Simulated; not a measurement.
# Hg2La6, r2SCAN: a self-consistent calculation at fixed positions

Program: an electronic-structure code (development build), plane waves with its own PAW datasets. The cell is a known structure type with other elements put in, at an estimated volume. It was generated, and needn't be a real material.

## Input

Lengths are in Å, energies in eV and positions fractional. Keys for the starting density, mixing and convergence are left out.

```yaml
crystal:
  lattice:
    - [6.419079, 0.0, 0.0]
    - [0.0, 6.419079, 0.0]
    - [0.0, 0.0, 6.419079]
  atoms:
    - { symbol: Hg, position: [0.0, 0.0, 0.0] }
    - { symbol: Hg, position: [0.5, 0.5, 0.5] }
    - { symbol: La, position: [0.25, 0.0, 0.5] }
    - { symbol: La, position: [0.5, 0.75, 0.0] }
    - { symbol: La, position: [0.75, 0.0, 0.5] }
    - { symbol: La, position: [0.5, 0.25, 0.0] }
    - { symbol: La, position: [0.0, 0.5, 0.75] }
    - { symbol: La, position: [0.0, 0.5, 0.25] }
kpoints:
  mp_grid: { grid: [3, 3, 3], shift: [0.0, 0.0, 0.0] }
magnetization:
  spin_polarized: false
scf:
  occupations: { method: fermi_dirac, width: 0.0382 }
  lower_state_search: "off"
hamiltonian:
  pseudopotentials: { kind: paw }
  xc: r2scan
basis:
  ecutwfc: 500
```

## Result

- Free energy: -65245.4939 eV per cell, -8155.6867 eV per atom (its zero depends on the PAW datasets)
- Energy extrapolated to zero smearing: -65245.4661 eV per cell
- Valence electrons: 106
- k-points at the start of the run: 4
- Spin: not polarised

Electrons near each atom are the smooth valence density's integral over a sphere (radii in Å: Hg 1.40, La 1.40). The spheres may overlap, only waves up to 11 Å⁻¹ are summed, and the values aren't ionic charges.

| Atom | Electrons |
|---|---|
| Hg 1 | 18.62 |
| Hg 2 | 18.62 |
| La 3 | 8.27 |
| La 4 | 8.27 |
| La 5 | 8.27 |
| La 6 | 8.27 |
| La 7 | 8.27 |
| La 8 | 8.27 |

Long-wave Fourier components of the smooth valence density, as its integral over the cell times exp(-iG·r), in electrons:

| h k l | d, Å | Re | Im |
|---|---|---|---|
| 0 1 1 | 4.539 | 18.8 | 0.00 |
| 0 1 -1 | 4.539 | 18.8 | 0.00 |
| 1 0 1 | 4.539 | 18.8 | 0.00 |
| 1 0 -1 | 4.539 | 18.8 | 0.00 |
| 1 1 0 | 4.539 | 18.8 | 0.00 |
| 1 -1 0 | 4.539 | 18.8 | 0.00 |
| 0 0 2 | 3.209 | 35.8 | 0.00 |
| 0 2 0 | 3.209 | 35.8 | 0.00 |
| 2 0 0 | 3.209 | 35.8 | 0.00 |
| 0 1 2 | 2.871 | 14.4 | 0.00 |
| 0 1 -2 | 2.871 | 14.4 | 0.00 |
| 0 2 1 | 2.871 | -14.4 | 0.00 |
| 0 2 -1 | 2.871 | -14.4 | 0.00 |
| 1 0 2 | 2.871 | -14.4 | 0.00 |

This state isn't known to be the ground state.
